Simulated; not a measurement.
# Mn4O8H4, PBE: a self-consistent calculation at fixed positions

Program: an electronic-structure code (development build), plane waves with its own PAW datasets. The cell is strained, with displaced atoms. It was generated, and needn't be a real material.

## Input

Lengths are in Å, energies in eV and positions fractional. Keys for the starting density, mixing and convergence are left out.

```yaml
crystal:
  lattice:
    - [11.025846, 0.042758, -0.110501]
    - [0.011508, 2.804928, 0.024189]
    - [-0.047175, 0.038368, 4.506264]
  atoms:
    - { symbol: Mn, position: [0.138718, 0.253213, 0.958131] }
    - { symbol: Mn, position: [0.36445, 0.750359, 0.443271] }
    - { symbol: Mn, position: [0.642505, 0.267848, 0.557001] }
    - { symbol: Mn, position: [0.858153, 0.749482, 0.05497] }
    - { symbol: O, position: [0.813271, 0.233994, 0.300042] }
    - { symbol: O, position: [0.681992, 0.747863, 0.785048] }
    - { symbol: O, position: [0.31218, 0.256787, 0.187121] }
    - { symbol: O, position: [0.186895, 0.755475, 0.70039] }
    - { symbol: O, position: [0.929772, 0.240914, 0.814713] }
    - { symbol: O, position: [0.572322, 0.760706, 0.292196] }
    - { symbol: O, position: [0.430757, 0.252668, 0.686238] }
    - { symbol: O, position: [0.07262, 0.756944, 0.185754] }
    - { symbol: H, position: [0.89433, 0.257139, 0.609838] }
    - { symbol: H, position: [0.605459, 0.767088, 0.09489] }
    - { symbol: H, position: [0.394562, 0.252069, 0.888221] }
    - { symbol: H, position: [0.100448, 0.740334, 0.384919] }
kpoints:
  mp_grid: { grid: [2, 6, 4], shift: [0.5, 0.5, 0.0] }
magnetization:
  spin_polarized: false
scf:
  occupations: { method: gaussian, width: 0.0226 }
  lower_state_search: "off"
hamiltonian:
  pseudopotentials: { kind: paw }
  xc: pbe
basis:
  ecutwfc: 420
```

## Result

- Free energy: -20194.4833 eV per cell, -1262.1552 eV per atom (its zero depends on the PAW datasets)
- Energy extrapolated to zero smearing: -20194.4805 eV per cell
- Valence electrons: 112
- k-points at the start of the run: 24
- Spin: not polarised

Electrons near each atom are the smooth valence density's integral over a sphere (radii in Å: Mn 1.40, O 0.95, H 0.66). The spheres may overlap, only waves up to 11 Å⁻¹ are summed, and the values aren't ionic charges.

| Atom | Electrons |
|---|---|
| Mn 1 | 15.38 |
| Mn 2 | 15.26 |
| Mn 3 | 15.58 |
| Mn 4 | 15.34 |
| O 5 | 5.69 |
| O 6 | 5.75 |
| O 7 | 5.66 |
| O 8 | 5.64 |
| O 9 | 5.87 |
| O 10 | 5.88 |
| O 11 | 5.88 |
| O 12 | 5.95 |
| H 13 | 1.00 |
| H 14 | 1.07 |
| H 15 | 0.98 |
| H 16 | 1.13 |

Long-wave Fourier components of the smooth valence density, as its integral over the cell times exp(-iG·r), in electrons:

| h k l | d, Å | Re | Im |
|---|---|---|---|
| 1 0 0 | 11.024 | -0.30 | 0.53 |
| 2 0 0 | 5.512 | -10.3 | -0.39 |
| 0 0 1 | 4.505 | 1.11 | -0.89 |
| 1 0 -1 | 4.201 | 32.5 | -0.45 |
| 1 0 1 | 4.141 | 30.9 | -1.50 |
| 3 0 0 | 3.675 | -0.28 | -1.33 |
| 2 0 -1 | 3.524 | -12.0 | -0.61 |
| 2 0 1 | 3.454 | 12.0 | -0.41 |
| 3 0 -1 | 2.877 | -25.4 | 0.01 |
| 3 0 1 | 2.819 | -26.7 | 2.74 |
| 0 1 0 | 2.805 | -0.33 | 0.10 |
| 4 0 0 | 2.756 | -42.3 | 0.91 |
| 1 1 0 | 2.723 | 0.85 | -0.76 |
| 1 -1 0 | 2.713 | 1.05 | 0.44 |

This state isn't known to be the ground state.
